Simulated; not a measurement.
# Ge2Li2Al2, a composed functional: a self-consistent calculation at fixed positions

Program: an electronic-structure code (development build), plane waves with its own PAW datasets. The cell is strained, with displaced atoms. It was generated, and needn't be a real material.

## Input

Lengths are in Å, energies in eV and positions fractional. Keys for the starting density, mixing and convergence are left out.

```yaml
crystal:
  lattice:
    - [-2.965483, -0.157257, 3.012593]
    - [2.94895, 0.140822, 2.996061]
    - [0.298079, 6.054137, -0.016436]
  atoms:
    - { symbol: Ge, position: [0.995275, 0.024224, 0.487807] }
    - { symbol: Ge, position: [0.504068, 0.53202, 0.980542] }
    - { symbol: Li, position: [0.95979, 0.555945, 0.733742] }
    - { symbol: Li, position: [0.506553, 0.998441, 0.225201] }
    - { symbol: Al, position: [0.041831, 0.488944, 0.235924] }
    - { symbol: Al, position: [0.462972, 0.003041, 0.73912] }
kpoints:
  mp_grid: { grid: [4, 4, 3], shift: [0.5, 0.5, 0.5] }
magnetization:
  spin_polarized: false
scf:
  occupations: { method: fermi_dirac }
  lower_state_search: "off"
hamiltonian:
  pseudopotentials: { kind: paw }
  xc: { exchange: r2scan, correlation: pbesol }
basis:
  ecutwfc: 500
```

## Result

- Free energy: -10114.6376 eV per cell, -1685.7729 eV per atom (its zero depends on the PAW datasets)
- Energy extrapolated to zero smearing: -10114.6373 eV per cell
- Valence electrons: 40
- k-points at the start of the run: 24
- Spin: not polarised

Electrons near each atom are the smooth valence density's integral over a sphere (radii in Å: Ge 1.40, Li 1.40, Al 1.40). The spheres may overlap, only waves up to 11 Å⁻¹ are summed, and the values aren't ionic charges.

| Atom | Electrons |
|---|---|
| Ge 1 | 13.29 |
| Ge 2 | 13.30 |
| Li 3 | 2.90 |
| Li 4 | 2.87 |
| Al 5 | 2.04 |
| Al 6 | 2.10 |

Long-wave Fourier components of the smooth valence density, as the integral over the cell of the density times exp(-iG·r), in electrons:

| h k l | d, Å | Re | Im |
|---|---|---|---|
| 0 0 1 | 6.031 | 0.10 | 0.59 |
| 1 0 0 | 4.218 | -0.07 | 0.66 |
| 0 1 0 | 4.196 | 0.24 | 1.25 |
| 1 0 -1 | 3.584 | -21.4 | -0.17 |
| 0 1 1 | 3.559 | -21.7 | -0.57 |
| 1 0 1 | 3.341 | -21.4 | 0.30 |
| 0 1 -1 | 3.341 | -18.9 | 7.90 |
| 0 0 2 | 3.016 | 14.7 | 2.77 |
| 1 1 0 | 3.004 | 14.6 | -3.20 |
| 1 -1 0 | 2.946 | 14.8 | 2.51 |
| 1 -1 -1 | 2.758 | -1.37 | -0.61 |
| 1 1 -1 | 2.695 | -0.46 | -1.31 |
| 1 1 1 | 2.684 | -0.15 | -0.52 |
| 1 -1 1 | 2.549 | 0.92 | 0.77 |

This state isn't known to be the ground state.
